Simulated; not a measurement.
# Pt2Rh2, a composed functional +U: a self-consistent calculation at fixed positions

Program: an electronic-structure code (development build), plane waves with its own PAW datasets. The cell is a known structure type with other elements put in, at an estimated volume. It was generated, and needn't be a real material.

## Input

Lengths are in Å, energies in eV and positions fractional. Keys for the starting density, mixing and convergence are left out.

```yaml
crystal:
  lattice:
    - [3.15046639, 0.0, 0.0]
    - [1.5752327, -4.6652795, 0.0]
    - [0.0, 0.0, -3.95318738]
  atoms:
    - { symbol: Pt, position: [0.135, 0.73, 0.75] }
    - { symbol: Pt, position: [0.865, 0.27, 0.25] }
    - { symbol: Rh, position: [0.435, 0.13, 0.75] }
    - { symbol: Rh, position: [0.565, 0.87, 0.25] }
kpoints:
  mp_grid: { grid: [6, 4, 5], shift: [0.5, 0.5, 0.0] }
magnetization:
  spin_polarized: false
scf:
  occupations: { method: gaussian, width: 0.1849 }
  lower_state_search: "off"
hamiltonian:
  pseudopotentials: { kind: paw }
  xc: { exchange: { slater: 0.49, b88: 0.51 }, correlation: pbe }
  hubbard:
    projectors: all-electron-ortho-atomic
    sites: [{ species: Rh, l: d, u_eff: 2.05 }]
basis:
  ecutwfc: 420
```

## Result

- Free energy: -37371.9388 eV per cell, -9342.9847 eV per atom (its zero depends on the PAW datasets)
- Energy extrapolated to zero smearing: -37371.8954 eV per cell
- Valence electrons: 70
- k-points at the start of the run: 36
- Spin: not polarised

Electrons near each atom are the smooth valence density's integral over a sphere (radii in Å: Pt 1.40, Rh 1.40). The spheres may overlap, only waves up to 11 Å⁻¹ are summed, and the values aren't ionic charges.

| Atom | Electrons |
|---|---|
| Pt 1 | 17.19 |
| Pt 2 | 17.19 |
| Rh 3 | 17.03 |
| Rh 4 | 17.03 |

Eigenvalues of the Hubbard occupation matrices (for one spin):

- Rh 3 4d: 0.78 0.79 0.81 0.84 0.91
- Rh 4 4d: 0.78 0.79 0.81 0.84 0.91

Long-wave Fourier components of the smooth valence density, as its integral over the cell times exp(-iG·r), in electrons:

| h k l | d, Å | Re | Im |
|---|---|---|---|
| 0 1 0 | 4.665 | 15.3 | 0.00 |
| 0 1 1 | 3.016 | -5.91 | 0.00 |
| 0 1 -1 | 3.016 | 5.91 | 0.00 |
| 1 0 0 | 2.985 | -5.25 | 0.00 |
| 1 1 0 | 2.985 | -5.25 | 0.00 |
| 1 0 1 | 2.382 | 19.1 | 0.00 |
| 1 0 -1 | 2.382 | -19.1 | 0.00 |
| 1 1 1 | 2.382 | -19.1 | 0.00 |
| 1 1 -1 | 2.382 | 19.1 | 0.00 |
| 0 2 0 | 2.333 | -16.6 | 0.00 |
| 1 2 0 | 2.213 | -17.6 | 0.00 |
| 1 -1 0 | 2.213 | -17.6 | 0.00 |
| 0 2 1 | 2.009 | 16.5 | 0.00 |
| 0 2 -1 | 2.009 | -16.5 | 0.00 |

This state isn't known to be the ground state.
